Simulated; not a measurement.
# Cu2F8Na4, r2SCAN: a self-consistent calculation at fixed positions

Program: an electronic-structure code (development build), plane waves with its own PAW datasets. The cell is a slab in vacuum. It was generated, and needn't be a real material.

## Input

Lengths are in Å, energies in eV and positions fractional. Keys for the starting density, mixing and convergence are left out.

```yaml
crystal:
  lattice:
    - [5.707709, 0.0, 0.0]
    - [0.002909, 3.134356, 0.0]
    - [0.0, 0.0, 20.008057]
  atoms:
    - { symbol: Cu, position: [0.10526, 0.923428, 0.366468] }
    - { symbol: Cu, position: [0.55909, 0.016, 0.113519] }
    - { symbol: F, position: [0.288104, 0.545546, 0.085909] }
    - { symbol: F, position: [0.268034, 0.372737, 0.333852] }
    - { symbol: F, position: [0.749481, 0.389617, 0.146947] }
    - { symbol: F, position: [0.835565, 0.553642, 0.380266] }
    - { symbol: Na, position: [0.512419, 0.467818, 0.445619] }
    - { symbol: Na, position: [0.130539, 0.41823, 0.213672] }
    - { symbol: Na, position: [0.60273, 0.513669, 0.279994] }
    - { symbol: Na, position: [0.940427, 0.478467, 0.027177] }
    - { symbol: F, position: [0.172372, 0.888987, 0.459014] }
    - { symbol: F, position: [0.43064, 0.94318, 0.222603] }
    - { symbol: F, position: [0.914993, 0.945104, 0.271684] }
    - { symbol: F, position: [0.587171, 0.974754, 0.026676] }
kpoints:
  mp_grid: { grid: [3, 6, 1], shift: [0.0, 0.0, 0.0] }
magnetization:
  spin_polarized: false
scf:
  occupations: { method: fermi_dirac }
  lower_state_search: "off"
hamiltonian:
  pseudopotentials: { kind: paw }
  xc: r2scan
basis:
  ecutwfc: 500
```

## Result

- Free energy: -25701.2744 eV per cell, -1835.8053 eV per atom (its zero depends on the PAW datasets)
- Energy extrapolated to zero smearing: -25701.1292 eV per cell
- Valence electrons: 130
- k-points at the start of the run: 10
- Spin: not polarised

Electrons near each atom are the smooth valence density's integral over a sphere (radii in Å: Cu 1.40, F 0.96, Na 1.40). The spheres may overlap, only waves up to 11 Å⁻¹ are summed, and the values aren't ionic charges.

| Atom | Electrons |
|---|---|
| Cu 1 | 19.04 |
| Cu 2 | 19.30 |
| F 3 | 6.68 |
| F 4 | 6.78 |
| F 5 | 6.77 |
| F 6 | 6.72 |
| Na 7 | 8.20 |
| Na 8 | 8.34 |
| Na 9 | 8.58 |
| Na 10 | 8.18 |
| F 11 | 6.71 |
| F 12 | 6.73 |
| F 13 | 6.72 |
| F 14 | 6.75 |

Long-wave Fourier components of the smooth valence density, as the integral over the cell of the density times exp(-iG·r), in electrons:

| h k l | d, Å | Re | Im |
|---|---|---|---|
| 0 0 1 | 20.008 | 4.36 | -85.1 |
| 0 0 2 | 10.004 | -2.61 | 2.75 |
| 0 0 3 | 6.669 | 11.8 | -33.4 |
| 1 0 0 | 5.708 | -5.74 | -4.52 |
| 1 0 1 | 5.489 | -22.5 | 19.8 |
| 1 0 -1 | 5.489 | -14.2 | 15.4 |
| 0 0 4 | 5.002 | -14.3 | -9.35 |
| 1 0 2 | 4.958 | 10.9 | 29.8 |
| 1 0 -2 | 4.958 | -19.8 | -25.6 |
| 1 0 3 | 4.337 | 20.1 | 4.51 |
| 1 0 -3 | 4.337 | 22.7 | -8.61 |
| 0 0 5 | 4.002 | -0.99 | -6.97 |
| 1 0 4 | 3.762 | 3.78 | 2.02 |
| 1 0 -4 | 3.762 | -3.61 | 2.67 |

This state isn't known to be the ground state.
